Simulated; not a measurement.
# Nd2NiO3, PBE +U: a self-consistent calculation at fixed positions

Program: an electronic-structure code (development build), plane waves with its own PAW datasets. The cell is a crystal's, with a point defect. It was generated, and needn't be a real material.

## Input

Lengths are in Å, energies in eV and positions fractional. Keys for the starting density, mixing and convergence are left out.

```yaml
crystal:
  lattice:
    - [0.003502, 3.837056, 0.018958]
    - [3.917314, 0.003502, -0.008006]
    - [1.973094, 1.890239, -6.115026]
  atoms:
    - { symbol: Nd, position: [0.3742, 0.331817, 0.310156], spin: 3.0 }
    - { symbol: Nd, position: [0.660137, 0.623367, 0.743536], spin: 3.0 }
    - { symbol: Ni, position: [0.008608, 0.063825, 0.969194], spin: 2.0 }
    - { symbol: O, position: [0.520306, 0.071, 0.980567] }
    - { symbol: O, position: [0.100672, 0.207111, 0.634025] }
    - { symbol: O, position: [0.757616, 0.806126, 0.354269] }
kpoints:
  mp_grid: { grid: [5, 5, 3], shift: [0.0, 0.0, 0.0] }
magnetization:
  spin_polarized: true
scf:
  occupations: { method: tetrahedron }
hamiltonian:
  pseudopotentials: { kind: paw }
  xc: pbe
  hubbard:
    sites:
      - { species: Nd, l: f, u: 5.14, j: 0.63 }
      - { species: Ni, l: d, u: 4.69, j: 0.78 }
    projectors: all-electron-ortho-atomic
basis:
  ecutwfc: 420
```

## Result

- Free energy: -22208.3100 eV per cell, -3701.3850 eV per atom (its zero depends on the PAW datasets)
- Valence electrons: 64
- k-points at the start of the run: 38
- Spin: collinear
- Total spin moment of the cell: about 7.6 μB

Electrons near each atom are the smooth valence density's integral over a sphere (radii in Å: Nd 1.40, Ni 1.38, O 0.95). The spheres may overlap, only waves up to 11 Å⁻¹ are summed, and the values aren't ionic charges. The spin moments are the program's own, from other spheres that don't overlap.

| Atom | Electrons | Spin moment, μB |
|---|---|---|
| Nd 1 | 11.61 | 2.79 |
| Nd 2 | 11.57 | 2.88 |
| Ni 3 | 17.95 | 0.98 |
| O 4 | 5.74 | 0.00 |
| O 5 | 5.73 | 0.02 |
| O 6 | 5.59 | 0.01 |

Long-wave Fourier components of the smooth valence density, as its integral over the cell times exp(-iG·r), in electrons:

| h k l | d, Å | Re | Im |
|---|---|---|---|
| 0 0 1 | 6.120 | 10.2 | 4.40 |
| 0 1 1 | 3.735 | 13.9 | -4.44 |
| 0 1 0 | 3.726 | 11.2 | -9.46 |
| 1 0 0 | 3.672 | 4.12 | 3.01 |
| 1 0 1 | 3.651 | 3.17 | 6.63 |
| 0 0 2 | 3.060 | 4.03 | 10.3 |
| 0 1 2 | 2.832 | 19.2 | -3.44 |
| 0 1 -1 | 2.820 | 16.8 | -5.77 |
| 1 0 -1 | 2.809 | 11.6 | -4.97 |
| 1 0 2 | 2.781 | 10.6 | -4.79 |
| 1 1 1 | 2.744 | 27.8 | 0.59 |
| 1 -1 0 | 2.739 | 26.7 | 4.16 |
| 1 -1 -1 | 2.509 | 2.83 | -0.45 |
| 1 1 0 | 2.507 | 0.17 | -5.47 |

This state isn't known to be the ground state. An open f shell has many self-consistent states, and a run often ends in a higher one.
